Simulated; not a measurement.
# O6Ba2MoCo, a composed functional: a self-consistent calculation at fixed positions

Program: an electronic-structure code (development build), plane waves with its own PAW datasets. The cell is strained, with displaced atoms. It was generated, and needn't be a real material.

## Input

Lengths are in Å, energies in eV and positions fractional. Keys for the starting density, mixing and convergence are left out.

```yaml
crystal:
  lattice:
    - [-0.044559, 4.020776, 4.117891]
    - [4.060575, -0.028001, 4.101333]
    - [4.054844, 3.998488, -0.022271]
  atoms:
    - { symbol: O, position: [0.732276, 0.275949, 0.255562] }
    - { symbol: O, position: [0.253488, 0.737306, 0.269382] }
    - { symbol: O, position: [0.262973, 0.735118, 0.742853] }
    - { symbol: O, position: [0.730724, 0.261798, 0.74231] }
    - { symbol: O, position: [0.265221, 0.258888, 0.73668] }
    - { symbol: O, position: [0.749795, 0.730577, 0.255379] }
    - { symbol: Ba, position: [0.246017, 0.245037, 0.260432] }
    - { symbol: Ba, position: [0.754598, 0.743287, 0.748681] }
    - { symbol: Mo, position: [0.495054, 0.499251, 0.500253] }
    - { symbol: Co, position: [0.997428, 0.996227, 0.007858] }
kpoints:
  mp_grid: { grid: [2, 2, 2], shift: [0, 0, 0] }
magnetization:
  spin_polarized: false
scf:
  occupations: { method: fermi_dirac }
hamiltonian:
  pseudopotentials: { kind: paw }
  xc:
    exchange: pbe
    correlation: pbe
    exx: [{ coeff: 0.228, omega: 0.644 }, { coeff: 0.073 }]
basis:
  ecutwfc: 420
```

## Result

The hybrid ran on the mesh above. Its free energy and density were then corrected to a 4×4×4 mesh, by adding the change that a PBE run showed between the two meshes.

- Free energy: -25398.2400 eV per cell, -2539.8240 eV per atom (its zero depends on the PAW datasets)
- Valence electrons: 87
- k-points at the start of the run: 8
- Spin: not polarised

Electrons near each atom are the smooth valence density's integral over a sphere (radii in Å: O 0.95, Ba 1.40, Mo 1.40, Co 1.39). The spheres may overlap, only waves up to 11 Å⁻¹ are summed, and the values aren't ionic charges.

| Atom | Electrons |
|---|---|
| O 1 | 5.73 |
| O 2 | 5.74 |
| O 3 | 5.71 |
| O 4 | 5.72 |
| O 5 | 5.71 |
| O 6 | 5.69 |
| Ba 7 | 7.38 |
| Ba 8 | 7.38 |
| Mo 9 | 13.56 |
| Co 10 | 16.39 |

Long-wave Fourier components of the smooth valence density, as its integral over the cell times exp(-iG·r), in electrons:

| h k l | d, Å | Re | Im |
|---|---|---|---|
| 1 0 0 | 4.737 | 2.28 | -0.09 |
| 0 1 0 | 4.712 | 1.03 | 0.33 |
| 0 0 1 | 4.702 | 1.84 | -0.67 |
| 1 1 1 | 4.668 | 2.02 | -0.46 |
| 1 1 0 | 4.121 | 23.4 | 1.02 |
| 0 1 1 | 4.080 | 23.5 | 0.14 |
| 1 0 1 | 4.023 | 23.5 | -0.02 |
| 1 0 -1 | 2.913 | 17.1 | 2.54 |
| 1 2 1 | 2.885 | 17.2 | 0.94 |
| 1 -1 0 | 2.883 | 17.2 | -1.70 |
| 0 1 -1 | 2.881 | 17.0 | 0.60 |
| 2 1 1 | 2.877 | 17.0 | 0.33 |
| 1 1 2 | 2.847 | 16.8 | -0.05 |
| 2 1 0 | 2.485 | 5.47 | 0.06 |

This state isn't known to be the ground state.
